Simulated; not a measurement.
# ZnCa2N2, a composed functional: a self-consistent calculation at fixed positions

Program: an electronic-structure code (development build), plane waves with its own PAW datasets. The cell is a slab in vacuum. It was generated, and needn't be a real material.

## Input

Lengths are in Å, energies in eV and positions fractional. Keys for the starting density, mixing and convergence are left out.

```yaml
crystal:
  lattice:
    - [3.623908, 0.0, 0.0]
    - [1.888589, -6.804024, 0.0]
    - [0.0, 0.0, 19.30605303]
  atoms:
    - { symbol: Zn, position: [0.019464, 0.938762, 0.49632703] }
    - { symbol: Ca, position: [0.777936, 0.548876, 0.55972358] }
    - { symbol: Ca, position: [0.365247, 0.266918, 0.44027643] }
    - { symbol: "N", position: [0.940074, 0.197202, 0.51530778] }
    - { symbol: "N", position: [0.144, 0.657995, 0.47504749] }
kpoints:
  mp_grid: { grid: [5, 3, 1], shift: [0.0, 0.5, 0.0] }
magnetization:
  spin_polarized: false
scf:
  occupations: { method: fermi_dirac }
  lower_state_search: "off"
hamiltonian:
  pseudopotentials: { kind: paw }
  xc: { exchange: b88, correlation: lda }
efield:
  axis: 3
  dipole_correction: true
basis:
  ecutwfc: 420
```

## Result

- Free energy: -7830.9010 eV per cell, -1566.1802 eV per atom (its zero depends on the PAW datasets)
- Energy extrapolated to zero smearing: -7830.8778 eV per cell
- Valence electrons: 42
- k-points at the start of the run: 8
- Spin: not polarised

Electrons near each atom are the smooth valence density's integral over a sphere (radii in Å: Zn 1.40, Ca 1.40, N 1.02). The spheres may overlap, only waves up to 11 Å⁻¹ are summed, and the values aren't ionic charges.

| Atom | Electrons |
|---|---|
| Zn 1 | 11.77 |
| Ca 2 | 8.47 |
| Ca 3 | 8.56 |
| N 4 | 4.79 |
| N 5 | 4.60 |

Long-wave Fourier components of the smooth valence density, as the integral over the cell of the density times exp(-iG·r), in electrons:

| h k l | d, Å | Re | Im |
|---|---|---|---|
| 0 0 1 | 19.306 | -40.1 | -0.57 |
| 0 0 2 | 9.653 | 34.8 | 1.13 |
| 0 1 0 | 6.804 | 0.12 | -2.23 |
| 0 0 3 | 6.435 | -27.4 | -1.60 |
| 0 1 1 | 6.417 | -3.36 | -0.29 |
| 0 1 -1 | 6.417 | 1.81 | 3.99 |
| 0 1 2 | 5.561 | 7.07 | 3.01 |
| 0 1 -2 | 5.561 | -1.96 | -4.60 |
| 0 0 4 | 4.827 | 19.4 | 1.93 |
| 0 1 3 | 4.675 | -10.3 | -5.37 |
| 0 1 -3 | 4.675 | 0.34 | 4.00 |
| 0 1 4 | 3.937 | 12.5 | 6.95 |
| 0 1 -4 | 3.937 | 2.61 | -2.44 |
| 0 0 5 | 3.861 | -12.0 | -2.10 |

This state isn't known to be the ground state.
